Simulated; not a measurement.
# Se4BaAg2Ge, r2SCAN: a self-consistent calculation at fixed positions

Program: an electronic-structure code (development build), plane waves with its own PAW datasets. The cell is a crystal's, with a point defect. It was generated, and needn't be a real material.

## Input

Lengths are in Å, energies in eV and positions fractional. Keys for the starting density, mixing and convergence are left out.

```yaml
crystal:
  lattice:
    - [-3.56518, 3.731607, 4.331237]
    - [3.449246, -3.530578, 4.055175]
    - [3.600931, 3.56532, -4.154323]
  atoms:
    - { symbol: Se, position: [0.52546, 0.521548, 0.008186] }
    - { symbol: Ba, position: [0.009889, 0.979189, 0.98035] }
    - { symbol: Ag, position: [0.691526, 0.191894, 0.480883] }
    - { symbol: Ag, position: [0.273219, 0.801477, 0.508394] }
    - { symbol: Se, position: [0.866466, 0.885287, 0.400891] }
    - { symbol: Se, position: [0.500131, 0.455091, 0.642267] }
    - { symbol: Se, position: [0.125354, 0.514573, 0.984071] }
    - { symbol: Ge, position: [0.482907, 0.120686, 0.96784] }
kpoints:
  mp_grid: { grid: [3, 4, 4], shift: [0.0, 0.5, 0.5] }
magnetization:
  spin_polarized: false
scf:
  occupations: { method: gaussian, width: 0.033 }
  lower_state_search: "off"
hamiltonian:
  pseudopotentials: { kind: paw }
  xc: r2scan
basis:
  ecutwfc: 500
```

## Result

- Free energy: -47389.1155 eV per cell, -5923.6394 eV per atom (its zero depends on the PAW datasets)
- Energy extrapolated to zero smearing: -47389.1148 eV per cell
- Valence electrons: 126
- k-points at the start of the run: 24
- Spin: not polarised

Electrons near each atom are the smooth valence density's integral over a sphere (radii in Å: Se 1.40, Ba 1.40, Ag 1.40, Ge 1.40). The spheres may overlap, only waves up to 11 Å⁻¹ are summed, and the values aren't ionic charges.

| Atom | Electrons |
|---|---|
| Se 1 | 15.24 |
| Ba 2 | 7.35 |
| Ag 3 | 18.09 |
| Ag 4 | 18.03 |
| Se 5 | 15.13 |
| Se 6 | 15.26 |
| Se 7 | 15.01 |
| Ge 8 | 12.93 |

Long-wave Fourier components of the smooth valence density, as the integral over the cell of the density times exp(-iG·r), in electrons:

| h k l | d, Å | Re | Im |
|---|---|---|---|
| 1 0 0 | 5.636 | -22.2 | -0.01 |
| 1 0 -1 | 5.470 | -9.71 | -1.19 |
| 0 1 -1 | 5.372 | -30.8 | 5.48 |
| 0 1 0 | 5.319 | -3.86 | 1.19 |
| 0 0 1 | 5.095 | -6.60 | 5.55 |
| 1 -1 0 | 5.040 | -3.92 | -6.99 |
| 1 1 -1 | 4.188 | -35.9 | -8.96 |
| 1 -1 1 | 3.645 | 15.9 | 2.79 |
| 1 -1 -1 | 3.524 | 6.54 | 1.53 |
| 2 0 -1 | 3.310 | 35.0 | -29.9 |
| 1 1 0 | 3.257 | 32.2 | 29.5 |
| 1 1 -2 | 3.214 | 33.8 | 31.0 |
| 0 2 -1 | 3.139 | 36.3 | -34.0 |
| 2 -1 0 | 3.066 | -2.73 | 33.2 |

This state isn't known to be the ground state.
